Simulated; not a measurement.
# Mn2O4, r2SCAN with spin-orbit coupling: a self-consistent calculation at fixed positions

Program: an electronic-structure code (development build), plane waves with its own PAW datasets. The cell is strained, with displaced atoms. It was generated, and needn't be a real material.

## Input

Lengths are in Å, energies in eV and positions fractional. Keys for the starting density, mixing and convergence are left out.

```yaml
crystal:
  lattice:
    - [4.468737, -0.02024, 0.020598]
    - [-0.02024, 4.393037, 0.05193]
    - [0.01344, 0.033884, 2.905137]
  atoms:
    - { symbol: Mn, position: [0.980197, 0.007816, 0.992993], spin: 4.5, spin_axis: [0.00463, 0.01166, 0.99992] }
    - { symbol: Mn, position: [0.503078, 0.51371, 0.48323], spin: -4.5, spin_axis: [0.00463, 0.01166, 0.99992] }
    - { symbol: O, position: [0.310363, 0.319388, 0.002774] }
    - { symbol: O, position: [0.199238, 0.831086, 0.472377] }
    - { symbol: O, position: [0.695221, 0.72504, 0.997619] }
    - { symbol: O, position: [0.815772, 0.199083, 0.526245] }
kpoints:
  mp_grid: { grid: [4, 4, 6], shift: [0.5, 0.5, 0.5] }
magnetization:
  noncollinear: true
  spin_orbit: true
scf:
  occupations: { method: gaussian, width: 0.1667 }
hamiltonian:
  pseudopotentials: { kind: paw_fr }
  xc: r2scan
basis:
  ecutwfc: 500
```

## Result

- Free energy: -10081.1358 eV per cell, -1680.1893 eV per atom (its zero depends on the PAW datasets)
- Energy extrapolated to zero smearing: -10081.1356 eV per cell
- Valence electrons: 54
- k-points at the start of the run: 96
- Spin: spinor wavefunctions
- Total spin moment of the cell: about (0.0, 0.0, 0.0) μB

Electrons near each atom are the smooth valence density's integral over a sphere (radii in Å: Mn 1.40, O 0.95). The spheres may overlap, only waves up to 11 Å⁻¹ are summed, and the values aren't ionic charges. The spin moments are the program's own, under a smooth weight round each atom that overlaps its neighbours', so an atom can show some of a neighbour's spin and they needn't add up to the total.

| Atom | Electrons | Spin moment (x, y, z), μB |
|---|---|---|
| Mn 1 | 16.13 | 0.01, 0.03, 2.53 |
| Mn 2 | 15.50 | -0.01, -0.03, -2.58 |
| O 3 | 5.73 | 0.00, 0.00, -0.27 |
| O 4 | 5.73 | 0.00, 0.00, 0.20 |
| O 5 | 5.80 | 0.00, 0.00, -0.06 |
| O 6 | 5.80 | 0.00, 0.00, 0.35 |

Long-wave Fourier components of the smooth valence density, as its integral over the cell times exp(-iG·r), in electrons:

| h k l | d, Å | Re | Im |
|---|---|---|---|
| 1 0 0 | 4.468 | -0.05 | 1.60 |
| 0 1 0 | 4.392 | 1.22 | 0.48 |
| 1 -1 0 | 3.147 | 23.1 | 3.29 |
| 1 1 0 | 3.118 | 22.4 | -0.43 |
| 0 0 1 | 2.904 | 0.17 | -0.66 |
| 0 1 1 | 2.449 | 13.6 | 0.66 |
| 1 0 1 | 2.446 | 10.8 | 2.47 |
| 1 0 -1 | 2.425 | 13.5 | -0.27 |
| 0 1 -1 | 2.397 | 11.1 | -1.75 |
| 2 0 0 | 2.234 | 5.96 | 2.40 |
| 0 2 0 | 2.196 | 6.22 | 0.21 |
| 1 1 1 | 2.150 | -11.8 | 2.71 |
| 1 -1 -1 | 2.145 | 12.0 | 2.39 |
| 1 -1 1 | 2.123 | 10.2 | 1.30 |

This state isn't known to be the ground state.
